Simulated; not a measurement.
# Ag2F8Au2, a composed functional: a self-consistent calculation at fixed positions

Program: an electronic-structure code (development build), plane waves with its own PAW datasets. The cell is strained, with displaced atoms. It was generated, and needn't be a real material.

## Input

Lengths are in Å, energies in eV and positions fractional. Keys for the starting density, mixing and convergence are left out.

```yaml
crystal:
  lattice:
    - [0.020752, 5.835124, -0.009696]
    - [5.815325, 0.020752, -0.015144]
    - [2.932182, 2.936993, -5.464079]
  atoms:
    - { symbol: Ag, position: [0.257453, 0.257858, 0.489] }
    - { symbol: Ag, position: [0.754846, 0.75074, 0.497759] }
    - { symbol: F, position: [0.535018, 0.04184, 0.245686] }
    - { symbol: F, position: [0.048128, 0.209757, 0.239684] }
    - { symbol: F, position: [0.210838, 0.721508, 0.239609] }
    - { symbol: F, position: [0.719851, 0.546362, 0.236452] }
    - { symbol: F, position: [0.962449, 0.778881, 0.765712] }
    - { symbol: F, position: [0.445723, 0.951557, 0.766329] }
    - { symbol: F, position: [0.283954, 0.458802, 0.762144] }
    - { symbol: F, position: [0.792034, 0.287923, 0.764633] }
    - { symbol: Au, position: [0.498864, 0.000252, 0.000925] }
    - { symbol: Au, position: [0.004934, 0.501602, 0.995302] }
kpoints:
  mp_grid: { grid: [4, 4, 4], shift: [0.5, 0.5, 0.5] }
magnetization:
  spin_polarized: false
scf:
  occupations: { method: fermi_dirac, width: 0.0231 }
  lower_state_search: "off"
hamiltonian:
  pseudopotentials: { kind: paw }
  xc: { exchange: r2scan, correlation: pbe }
basis:
  ecutwfc: 500
```

## Result

- Free energy: -48000.4441 eV per cell, -4000.0370 eV per atom (its zero depends on the PAW datasets)
- Energy extrapolated to zero smearing: -48000.4441 eV per cell
- Valence electrons: 132
- k-points at the start of the run: 32
- Spin: not polarised

Electrons near each atom are the smooth valence density's integral over a sphere (radii in Å: Ag 1.40, F 0.96, Au 1.40). The spheres may overlap, only waves up to 11 Å⁻¹ are summed, and the values aren't ionic charges.

| Atom | Electrons |
|---|---|
| Ag 1 | 17.71 |
| Ag 2 | 17.71 |
| F 3 | 6.76 |
| F 4 | 6.75 |
| F 5 | 6.77 |
| F 6 | 6.77 |
| F 7 | 6.81 |
| F 8 | 6.75 |
| F 9 | 6.80 |
| F 10 | 6.75 |
| Au 11 | 18.47 |
| Au 12 | 18.74 |

Long-wave Fourier components of the smooth valence density, as the integral over the cell of the density times exp(-iG·r), in electrons:

| h k l | d, Å | Re | Im |
|---|---|---|---|
| 0 0 1 | 5.452 | 2.88 | -1.07 |
| 1 0 1 | 5.152 | -0.05 | 0.31 |
| 0 1 1 | 5.142 | -0.45 | -1.17 |
| 1 0 0 | 5.138 | 0.47 | -1.74 |
| 0 1 0 | 5.120 | -0.65 | 0.77 |
| 1 1 1 | 4.134 | -10.8 | -0.15 |
| 1 -1 0 | 4.104 | -11.5 | -1.29 |
| 1 1 2 | 3.303 | -53.0 | 0.13 |
| 1 1 0 | 3.284 | -52.4 | 1.02 |
| 1 -1 -1 | 3.281 | -51.7 | 2.32 |
| 1 -1 1 | 3.277 | -53.0 | -1.96 |
| 1 0 2 | 3.090 | 0.67 | 1.15 |
| 0 1 2 | 3.089 | 0.78 | -0.38 |
| 1 0 -1 | 3.080 | 0.89 | -1.13 |

This state isn't known to be the ground state.
